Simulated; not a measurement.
# O6CoReSr2, r2SCAN: a self-consistent calculation at fixed positions

Program: an electronic-structure code (development build), plane waves with its own PAW datasets. The cell is strained, with displaced atoms. It was generated, and needn't be a real material.

## Input

Lengths are in Å, energies in eV and positions fractional. Keys for the starting density, mixing and convergence are left out.

```yaml
crystal:
  lattice:
    - [0.004942, 5.395572, -0.002678]
    - [5.391493, 0.004942, 0.004098]
    - [2.695289, 2.702171, -3.847793]
  atoms:
    - { symbol: O, position: [0.230898, 0.290971, 0.996994] }
    - { symbol: O, position: [0.287666, 0.769248, 0.996506] }
    - { symbol: O, position: [0.774836, 0.70968, 0.000486] }
    - { symbol: O, position: [0.705316, 0.227541, 0.000932] }
    - { symbol: Co, position: [0.002406, 0.995802, 0.005787] }
    - { symbol: Re, position: [0.487117, 0.48617, 0.007446] }
    - { symbol: Sr, position: [0.74792, 0.250404, 0.491884] }
    - { symbol: Sr, position: [0.240701, 0.75508, 0.502371] }
    - { symbol: O, position: [0.246325, 0.25648, 0.494321] }
    - { symbol: O, position: [0.743317, 0.743579, 0.512977] }
kpoints:
  mp_grid: { grid: [4, 4, 5], shift: [0.5, 0.5, 0.5] }
magnetization:
  spin_polarized: false
scf:
  occupations: { method: fermi_dirac }
  lower_state_search: "off"
hamiltonian:
  pseudopotentials: { kind: paw }
  xc: r2scan
basis:
  ecutwfc: 500
```

## Result

- Free energy: -26540.1500 eV per cell, -2654.0150 eV per atom (its zero depends on the PAW datasets)
- Energy extrapolated to zero smearing: -26540.0289 eV per cell
- Valence electrons: 88
- k-points at the start of the run: 40
- Spin: not polarised

Electrons near each atom are the smooth valence density's integral over a sphere (radii in Å: O 0.95, Co 1.39, Re 1.40, Sr 1.40). The spheres may overlap, only waves up to 11 Å⁻¹ are summed, and the values aren't ionic charges.

| Atom | Electrons |
|---|---|
| O 1 | 5.91 |
| O 2 | 5.85 |
| O 3 | 5.81 |
| O 4 | 5.87 |
| Co 5 | 17.30 |
| Re 6 | 15.43 |
| Sr 7 | 8.12 |
| Sr 8 | 8.12 |
| O 9 | 5.83 |
| O 10 | 5.82 |

Long-wave Fourier components of the smooth valence density, as its integral over the cell times exp(-iG·r), in electrons:

| h k l | d, Å | Re | Im |
|---|---|---|---|
| 1 0 1 | 4.420 | 2.25 | -1.17 |
| 0 1 0 | 4.419 | 2.15 | -0.46 |
| 1 0 0 | 4.416 | 2.63 | -1.11 |
| 0 1 1 | 4.413 | 1.50 | -0.51 |
| 0 0 1 | 3.849 | 22.0 | -0.79 |
| 1 1 1 | 3.817 | 21.2 | 1.00 |
| 1 -1 0 | 3.810 | 21.3 | -1.22 |
| 1 1 0 | 2.711 | 18.1 | 1.64 |
| 1 -1 1 | 2.710 | 18.1 | -1.06 |
| 1 1 2 | 2.710 | 18.2 | 0.78 |
| 1 -1 -1 | 2.705 | 18.2 | -0.18 |
| 2 0 1 | 2.698 | 20.0 | 0.96 |
| 0 2 1 | 2.696 | 19.9 | 0.51 |
| 0 1 -1 | 2.318 | 4.94 | -0.10 |

This state isn't known to be the ground state.
